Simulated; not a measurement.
# Na2Sc2Se4Er2Pd2K2O6, PBE: a self-consistent calculation at fixed positions

Program: an electronic-structure code (development build), plane waves with its own PAW datasets. The cell is a stack of two films. It was generated, and needn't be a real material.

## Input

Lengths are in Å, energies in eV and positions fractional. Keys for the starting density, mixing and convergence are left out.

```yaml
crystal:
  lattice:
    - [4.01497, -0.058345, 0.031152]
    - [-2.10822, 6.788256, -0.062904]
    - [0.117296, -0.103212, 14.437736]
  atoms:
    - { symbol: Na, position: [0.802028, 0.352564, 0.168367] }
    - { symbol: Na, position: [0.301569, 0.254336, 0.387689] }
    - { symbol: Sc, position: [0.088138, 0.874245, 0.026356] }
    - { symbol: Sc, position: [0.528903, 0.817102, 0.267577] }
    - { symbol: Se, position: [0.124727, 0.029077, 0.199059] }
    - { symbol: Se, position: [0.648606, 0.958066, 0.451071] }
    - { symbol: Se, position: [0.420509, 0.664076, 0.100851] }
    - { symbol: Se, position: [0.934957, 0.541315, 0.323465] }
    - { symbol: Er, position: [0.567738, 0.113235, 0.852561] }
    - { symbol: Er, position: [0.255596, 0.544885, 0.936518] }
    - { symbol: Pd, position: [0.803919, 0.609474, 0.533265] }
    - { symbol: Pd, position: [0.842084, 0.7624, 0.790465] }
    - { symbol: K, position: [0.168176, 0.409782, 0.688647] }
    - { symbol: K, position: [0.470585, 0.95576, 0.639198] }
    - { symbol: O, position: [0.759935, 0.473911, 0.840776] }
    - { symbol: O, position: [0.118334, 0.213284, 0.942576] }
    - { symbol: O, position: [0.402578, 0.762611, 0.801248] }
    - { symbol: O, position: [0.317027, 0.586509, 0.523546] }
    - { symbol: O, position: [0.026562, 0.077779, 0.763584] }
    - { symbol: O, position: [0.640005, 0.32663, 0.567278] }
kpoints:
  mp_grid: { grid: [5, 3, 2], shift: [0.0, 0.5, 0.5] }
magnetization:
  spin_polarized: false
scf:
  occupations: { method: fermi_dirac }
  lower_state_search: "off"
hamiltonian:
  pseudopotentials: { kind: paw }
  xc: pbe
basis:
  ecutwfc: 420
```

## Result

- Free energy: -73727.4193 eV per cell, -3686.3710 eV per atom (its zero depends on the PAW datasets)
- Energy extrapolated to zero smearing: -73726.7299 eV per cell
- Valence electrons: 238
- k-points at the start of the run: 15
- Spin: not polarised

Electrons near each atom are the smooth valence density's integral over a sphere (radii in Å: Na 1.40, Sc 1.40, Se 1.40, Er 1.40, Pd 1.40, K 1.40, O 0.95). The spheres may overlap, only waves up to 11 Å⁻¹ are summed, and the values aren't ionic charges.

| Atom | Electrons |
|---|---|
| Na 1 | 8.34 |
| Na 2 | 8.24 |
| Sc 3 | 9.51 |
| Sc 4 | 9.51 |
| Se 5 | 15.14 |
| Se 6 | 14.85 |
| Se 7 | 15.27 |
| Se 8 | 15.01 |
| Er 9 | 19.95 |
| Er 10 | 20.16 |
| Pd 11 | 17.37 |
| Pd 12 | 17.72 |
| K 13 | 7.92 |
| K 14 | 7.94 |
| O 15 | 5.58 |
| O 16 | 5.55 |
| O 17 | 5.75 |
| O 18 | 5.53 |
| O 19 | 5.59 |
| O 20 | 5.46 |

Long-wave Fourier components of the smooth valence density, as its integral over the cell times exp(-iG·r), in electrons:

| h k l | d, Å | Re | Im |
|---|---|---|---|
| 0 0 1 | 14.435 | 13.3 | 14.2 |
| 0 0 2 | 7.218 | -4.65 | 26.7 |
| 0 1 0 | 6.756 | -8.59 | 29.6 |
| 0 1 -1 | 6.152 | 0.58 | 0.79 |
| 0 1 1 | 6.087 | 5.20 | 2.73 |
| 0 1 -2 | 4.967 | -32.1 | 3.21 |
| 0 1 2 | 4.899 | -12.3 | 7.28 |
| 0 0 3 | 4.812 | -39.5 | 11.0 |
| 0 1 -3 | 3.945 | -32.7 | 15.9 |
| 0 1 3 | 3.894 | -4.43 | -22.6 |
| 1 -1 0 | 3.878 | -10.7 | 7.70 |
| 1 0 0 | 3.817 | -5.89 | 2.37 |
| 1 -1 1 | 3.763 | -1.13 | 11.9 |
| 1 -1 -1 | 3.728 | 0.46 | 15.2 |

This state isn't known to be the ground state.
